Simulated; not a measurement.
# U2N4, PBE +U: a self-consistent calculation at fixed positions

Program: an electronic-structure code (development build), plane waves with its own PAW datasets. The cell matches entry 9009048 of the Crystallography Open Database, at 1.013 times its volume per atom.

## Input

Lengths are in Å, energies in eV and positions fractional. Keys for the starting density, mixing and convergence are left out.

```yaml
crystal:
  lattice:
    - [2.6665016, 2.6665016, 5.3330032]
    - [5.3330032, 2.6665016, 2.6665016]
    - [2.6665016, 5.3330032, 2.6665016]
  atoms:
    - { symbol: U, position: [0.0, 0.0, 0.0], spin: 2.0 }
    - { symbol: U, position: [0.5, 0.5, 0.5], spin: -2.0 }
    - { symbol: "N", position: [0.125, 0.125, 0.125] }
    - { symbol: "N", position: [0.625, 0.625, 0.625] }
    - { symbol: "N", position: [0.375, 0.375, 0.375] }
    - { symbol: "N", position: [0.875, 0.875, 0.875] }
kpoints:
  mp_grid: { grid: [6, 6, 6], shift: [0.5, 0.5, 0.5] }
magnetization:
  spin_polarized: true
scf:
  occupations: { method: cold, width: 0.076 }
hamiltonian:
  pseudopotentials: { kind: paw }
  xc: pbe
  hubbard:
    projectors: atomic
    sites: [{ species: U, l: f, u: 7.66, j: 1.0 }]
basis:
  ecutwfc: 420
```

## Result

- Free energy: -29711.7763 eV per cell, -4951.9627 eV per atom (its zero depends on the PAW datasets)
- Energy extrapolated to zero smearing: -29711.7772 eV per cell
- Valence electrons: 48
- k-points at the start of the run: 108 (the crystal's symmetry wasn't imposed)
- Spin: collinear
- Total spin moment of the cell: about 0.0 μB

Electrons near each atom are the smooth valence density's integral over a sphere (radii in Å: U 1.40, N 1.02). The spheres may overlap, only waves up to 11 Å⁻¹ are summed, and the values aren't ionic charges. The spin moments are the program's own, from other spheres that don't overlap.

| Atom | Electrons | Spin moment, μB |
|---|---|---|
| U 1 | 11.20 | 1.49 |
| U 2 | 11.20 | -1.49 |
| N 3 | 4.91 | 0.22 |
| N 4 | 4.91 | -0.22 |
| N 5 | 4.91 | -0.22 |
| N 6 | 4.91 | 0.22 |

Long-wave Fourier components of the smooth valence density, as the integral over the cell of the density times exp(-iG·r), in electrons:

| h k l | d, Å | Re | Im |
|---|---|---|---|
| 0 1 0 | 3.216 | 0.03 | 0.00 |
| 0 0 1 | 3.216 | -0.03 | 0.00 |
| 2 2 2 | 3.079 | 11.4 | 0.00 |
| 0 1 1 | 3.079 | 11.4 | 0.00 |
| 1 0 1 | 3.079 | 11.4 | 0.00 |
| 1 1 0 | 3.079 | 11.4 | 0.00 |
| 1 2 1 | 2.667 | -3.64 | 0.00 |
| 1 1 2 | 2.667 | -3.64 | 0.00 |
| 2 1 1 | 2.667 | -3.69 | 0.00 |
| 2 3 3 | 1.885 | 10.5 | 0.00 |
| 3 3 2 | 1.885 | 10.5 | 0.00 |
| 3 2 3 | 1.885 | 10.5 | 0.00 |
| 0 1 -1 | 1.885 | 10.5 | 0.00 |
| 1 -1 0 | 1.885 | 10.5 | 0.00 |

A later search on this cell and these settings reached a state 11 meV per atom lower, so the state above isn't the ground state. An open f shell has many self-consistent states, and a run often ends in a higher one.
